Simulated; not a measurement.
# C2, a composed functional: a self-consistent calculation at fixed positions

Program: an electronic-structure code (development build), plane waves with its own PAW datasets. The cell is strained, with displaced atoms. It was generated, and needn't be a real material.

## Input

Lengths are in Å, energies in eV and positions fractional. Keys for the starting density, mixing and convergence are left out.

```yaml
crystal:
  lattice:
    - [0.010895, 1.792955, 1.832707]
    - [1.828062, -0.006903, 1.850505]
    - [1.81673, 1.799421, 0.004428]
  atoms:
    - { symbol: C, position: [0.088431, 0.102919, 0.184195] }
    - { symbol: C, position: [0.84667, 0.820686, 0.912027] }
kpoints:
  mp_grid: { grid: [5, 5, 5], shift: [0, 0, 0] }
magnetization:
  spin_polarized: false
scf:
  occupations: { method: fermi_dirac, width: 0.0329 }
hamiltonian:
  pseudopotentials: { kind: paw }
  xc: { exchange: pbe, correlation: pbe, exx: { coeff: 0.208 } }
basis:
  ecutwfc: 420
```

## Result

The hybrid ran on the mesh above. Its free energy and density were then corrected to a 8×8×8 mesh, by adding the change that a PBE run showed between the two meshes.

- Free energy: -501.5319 eV per cell, -250.7659 eV per atom (its zero depends on the PAW datasets)
- Valence electrons: 8
- k-points at the start of the run: 63
- Spin: not polarised

Electrons near each atom are the smooth valence density's integral over a sphere (radii in Å: C 1.06). The spheres may overlap, only waves up to 11 Å⁻¹ are summed, and the values aren't ionic charges.

| Atom | Electrons |
|---|---|
| C 1 | 4.55 |
| C 2 | 4.55 |

Long-wave Fourier components of the smooth valence density, as its integral over the cell times exp(-iG·r), in electrons:

| h k l | d, Å | Re | Im |
|---|---|---|---|
| 0 1 0 | 2.114 | 1.77 | 0.43 |
| 1 1 1 | 2.103 | -2.21 | -0.32 |
| 0 0 1 | 2.096 | 1.77 | -0.55 |
| 1 0 0 | 2.086 | 1.96 | 0.41 |
| 1 1 0 | 1.839 | -0.14 | -0.06 |
| 0 1 1 | 1.817 | -0.33 | 0.02 |
| 1 0 1 | 1.800 | -0.09 | 0.01 |
| 1 2 1 | 1.300 | -0.41 | -0.16 |
| 0 1 -1 | 1.291 | 0.32 | 0.19 |
| 1 0 -1 | 1.285 | 0.34 | 0.19 |
| 2 1 1 | 1.282 | -0.41 | -0.15 |
| 1 -1 0 | 1.279 | 0.37 | -0.01 |
| 1 1 2 | 1.278 | -0.40 | 0.06 |
| 2 2 1 | 1.107 | 0.03 | 0.02 |

This state isn't known to be the ground state.
